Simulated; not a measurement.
# Cl6Cs2Ti, r2SCAN: a self-consistent calculation at fixed positions

Program: an electronic-structure code (development build), plane waves with its own PAW datasets. The cell is a crystal's, with a point defect. It was generated, and needn't be a real material.

## Input

Lengths are in Å, energies in eV and positions fractional. Keys for the starting density, mixing and convergence are left out.

```yaml
crystal:
  lattice:
    - [0.133116, 5.356127, 5.222449]
    - [5.137359, 0.154071, 5.201494]
    - [5.130203, 5.328017, 0.161226]
  atoms:
    - { symbol: Cl, position: [0.009327, 0.956304, 0.986693] }
    - { symbol: Cs, position: [0.261855, 0.290067, 0.27532] }
    - { symbol: Cs, position: [0.738454, 0.767851, 0.725273] }
    - { symbol: Cl, position: [0.831167, 0.236812, 0.181608] }
    - { symbol: Cl, position: [0.220585, 0.785665, 0.228951] }
    - { symbol: Cl, position: [0.287697, 0.749551, 0.735586] }
    - { symbol: Cl, position: [0.750995, 0.192186, 0.847542] }
    - { symbol: Cl, position: [0.194473, 0.221473, 0.8018] }
    - { symbol: Ti, position: [0.756449, 0.785926, 0.213413] }
kpoints:
  mp_grid: { grid: [3, 3, 3], shift: [0.0, 0.5, 0.5] }
magnetization:
  spin_polarized: false
scf:
  occupations: { method: fermi_dirac }
  lower_state_search: "off"
hamiltonian:
  pseudopotentials: { kind: paw }
  xc: r2scan
basis:
  ecutwfc: 500
```

## Result

- Free energy: -20380.3772 eV per cell, -2264.4864 eV per atom (its zero depends on the PAW datasets)
- Energy extrapolated to zero smearing: -20380.2622 eV per cell
- Valence electrons: 72
- k-points at the start of the run: 14
- Spin: not polarised

Electrons near each atom are the smooth valence density's integral over a sphere (radii in Å: Cl 1.28, Cs 1.40, Ti 1.40). The spheres may overlap, only waves up to 11 Å⁻¹ are summed, and the values aren't ionic charges.

| Atom | Electrons |
|---|---|
| Cl 1 | 6.49 |
| Cs 2 | 6.69 |
| Cs 3 | 6.68 |
| Cl 4 | 6.21 |
| Cl 5 | 6.18 |
| Cl 6 | 6.21 |
| Cl 7 | 6.26 |
| Cl 8 | 6.28 |
| Ti 9 | 10.65 |

Long-wave Fourier components of the smooth valence density, as the integral over the cell of the density times exp(-iG·r), in electrons:

| h k l | d, Å | Re | Im |
|---|---|---|---|
| 1 1 1 | 6.122 | 13.9 | 4.65 |
| 1 0 0 | 5.912 | 9.79 | 3.29 |
| 0 1 0 | 5.887 | 11.8 | 5.79 |
| 0 0 1 | 5.872 | 13.9 | -4.14 |
| 1 0 1 | 5.261 | 10.4 | 2.35 |
| 1 1 0 | 5.128 | 1.20 | 1.33 |
| 0 1 1 | 5.065 | 9.31 | -1.95 |
| 2 1 1 | 3.737 | -0.65 | -5.95 |
| 1 1 2 | 3.693 | 8.27 | 2.09 |
| 1 2 1 | 3.653 | -1.64 | 0.53 |
| 0 1 -1 | 3.610 | 2.78 | -2.89 |
| 1 -1 0 | 3.607 | 8.36 | 5.71 |
| 1 0 -1 | 3.556 | 1.91 | 6.80 |
| 2 1 2 | 3.215 | -3.80 | 6.65 |

This state isn't known to be the ground state.
